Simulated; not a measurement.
# Mo2C3Lu2, a composed functional: a self-consistent calculation at fixed positions

Program: an electronic-structure code (development build), plane waves with its own PAW datasets. The cell is a known structure type with other elements put in, at an estimated volume. It was generated, and needn't be a real material.

## Input

Lengths are in Å, energies in eV and positions fractional. Keys for the starting density, mixing and convergence are left out.

```yaml
crystal:
  lattice:
    - [0.0, 3.323537, 0.0]
    - [5.805241, -1.661768, 0.0]
    - [2.055002, 0.0, -5.276235]
  atoms:
    - { symbol: Mo, position: [0.1516, 0.3032, 0.6722] }
    - { symbol: Mo, position: [0.8484, 0.6968, 0.3278] }
    - { symbol: C, position: [0.0, 0.0, 0.0] }
    - { symbol: Lu, position: [0.3896, 0.7792, 0.8278] }
    - { symbol: Lu, position: [0.6104, 0.2208, 0.1722] }
    - { symbol: C, position: [0.7511, 0.5022, 0.7382] }
    - { symbol: C, position: [0.2489, 0.4978, 0.2618] }
kpoints:
  mp_grid: { grid: [6, 4, 4], shift: [0.5, 0.5, 0.0] }
magnetization:
  spin_polarized: false
scf:
  occupations: { method: fermi_dirac }
  lower_state_search: "off"
hamiltonian:
  pseudopotentials: { kind: paw }
  xc: { exchange: r2scan, correlation: pbesol }
basis:
  ecutwfc: 500
```

## Result

- Free energy: -40221.8260 eV per cell, -5745.9751 eV per atom (its zero depends on the PAW datasets)
- Energy extrapolated to zero smearing: -40221.7863 eV per cell
- Valence electrons: 90
- k-points at the start of the run: 48
- Spin: not polarised

Electrons near each atom are the smooth valence density's integral over a sphere (radii in Å: Mo 1.40, C 1.06, Lu 1.40). The spheres may overlap, only waves up to 11 Å⁻¹ are summed, and the values aren't ionic charges.

| Atom | Electrons |
|---|---|
| Mo 1 | 12.94 |
| Mo 2 | 12.94 |
| C 3 | 3.95 |
| Lu 4 | 23.02 |
| Lu 5 | 23.02 |
| C 6 | 3.94 |
| C 7 | 3.94 |

Long-wave Fourier components of the smooth valence density, as its integral over the cell times exp(-iG·r), in electrons:

| h k l | d, Å | Re | Im |
|---|---|---|---|
| 0 1 0 | 5.409 | -2.97 | 0.00 |
| 0 0 1 | 5.276 | 12.7 | 0.00 |
| 0 1 1 | 4.732 | -7.95 | 0.00 |
| 0 1 -1 | 3.236 | 26.0 | 0.00 |
| 1 0 0 | 3.177 | -15.3 | 0.00 |
| 1 -1 0 | 3.177 | -15.3 | 0.00 |
| 0 2 1 | 2.866 | -25.8 | 0.00 |
| 1 0 1 | 2.860 | 11.0 | 0.00 |
| 1 -1 -1 | 2.860 | 11.0 | 0.00 |
| 0 1 2 | 2.806 | -32.0 | 0.00 |
| 0 2 0 | 2.705 | -34.3 | 0.00 |
| 0 0 2 | 2.638 | -27.1 | 0.00 |
| 1 0 -1 | 2.602 | -35.9 | 0.00 |
| 1 -1 1 | 2.602 | -35.9 | 0.00 |

This state isn't known to be the ground state.
